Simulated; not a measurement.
# LuBi2O4Br, a composed functional: a self-consistent calculation at fixed positions

Program: an electronic-structure code (development build), plane waves with its own PAW datasets. The cell is strained, with displaced atoms. It was generated, and needn't be a real material.

## Input

Lengths are in Å, energies in eV and positions fractional. Keys for the starting density, mixing and convergence are left out.

```yaml
crystal:
  lattice:
    - [3.857741, -2.6e-05, 0.082226]
    - [-2.6e-05, 3.927791, 0.012403]
    - [0.195247, 0.029451, 9.109676]
  atoms:
    - { symbol: Lu, position: [0.929402, 0.037692, 0.002115] }
    - { symbol: Bi, position: [0.466894, 0.551817, 0.714917] }
    - { symbol: Bi, position: [0.521986, 0.430002, 0.24205] }
    - { symbol: O, position: [0.505292, 0.976415, 0.842027] }
    - { symbol: O, position: [0.042453, 0.495465, 0.87365] }
    - { symbol: O, position: [0.504466, 0.975631, 0.129699] }
    - { symbol: O, position: [0.970377, 0.473766, 0.153521] }
    - { symbol: Br, position: [0.00688, 0.047305, 0.514471] }
kpoints:
  mp_grid: { grid: [5, 5, 2], shift: [0.0, 0.5, 0.5] }
magnetization:
  spin_polarized: false
scf:
  occupations: { method: fermi_dirac, width: 0.1374 }
  lower_state_search: "off"
hamiltonian:
  pseudopotentials: { kind: paw }
  xc:
    exchange: { pbe: { weight: 1.0, kappa: 0.913, mu: 0.1057 } }
    correlation: { pbe: { weight: 1.0, beta: 0.0444 } }
basis:
  ecutwfc: 420
```

## Result

- Free energy: -43979.2658 eV per cell, -5497.4082 eV per atom (its zero depends on the PAW datasets)
- Energy extrapolated to zero smearing: -43979.2654 eV per cell
- Valence electrons: 86
- k-points at the start of the run: 25
- Spin: not polarised

Electrons near each atom are the smooth valence density's integral over a sphere (radii in Å: Lu 1.40, Bi 1.40, O 0.95, Br 1.40). The spheres may overlap, only waves up to 11 Å⁻¹ are summed, and the values aren't ionic charges.

| Atom | Electrons |
|---|---|
| Lu 1 | 23.27 |
| Bi 2 | 12.78 |
| Bi 3 | 13.16 |
| O 4 | 5.68 |
| O 5 | 5.65 |
| O 6 | 5.79 |
| O 7 | 5.82 |
| Br 8 | 6.05 |

Long-wave Fourier components of the smooth valence density, as its integral over the cell times exp(-iG·r), in electrons:

| h k l | d, Å | Re | Im |
|---|---|---|---|
| 0 0 1 | 9.103 | 29.6 | 0.03 |
| 0 0 2 | 4.552 | 0.38 | -7.10 |
| 0 1 0 | 3.928 | 4.80 | -6.35 |
| 1 0 0 | 3.855 | 2.31 | 7.37 |
| 0 1 1 | 3.615 | 8.78 | -2.82 |
| 1 0 1 | 3.606 | 19.8 | 7.84 |
| 0 1 -1 | 3.598 | 23.5 | -4.74 |
| 1 0 -1 | 3.497 | 10.1 | 9.14 |
| 0 0 3 | 3.034 | 2.59 | 1.63 |
| 1 0 2 | 3.006 | 35.2 | 11.0 |
| 0 1 2 | 2.983 | 32.6 | -1.61 |
| 0 1 -2 | 2.964 | 32.5 | -5.94 |
| 1 0 -2 | 2.882 | 30.7 | 3.59 |
| 1 -1 0 | 2.752 | 10.5 | 13.4 |

This state isn't known to be the ground state.
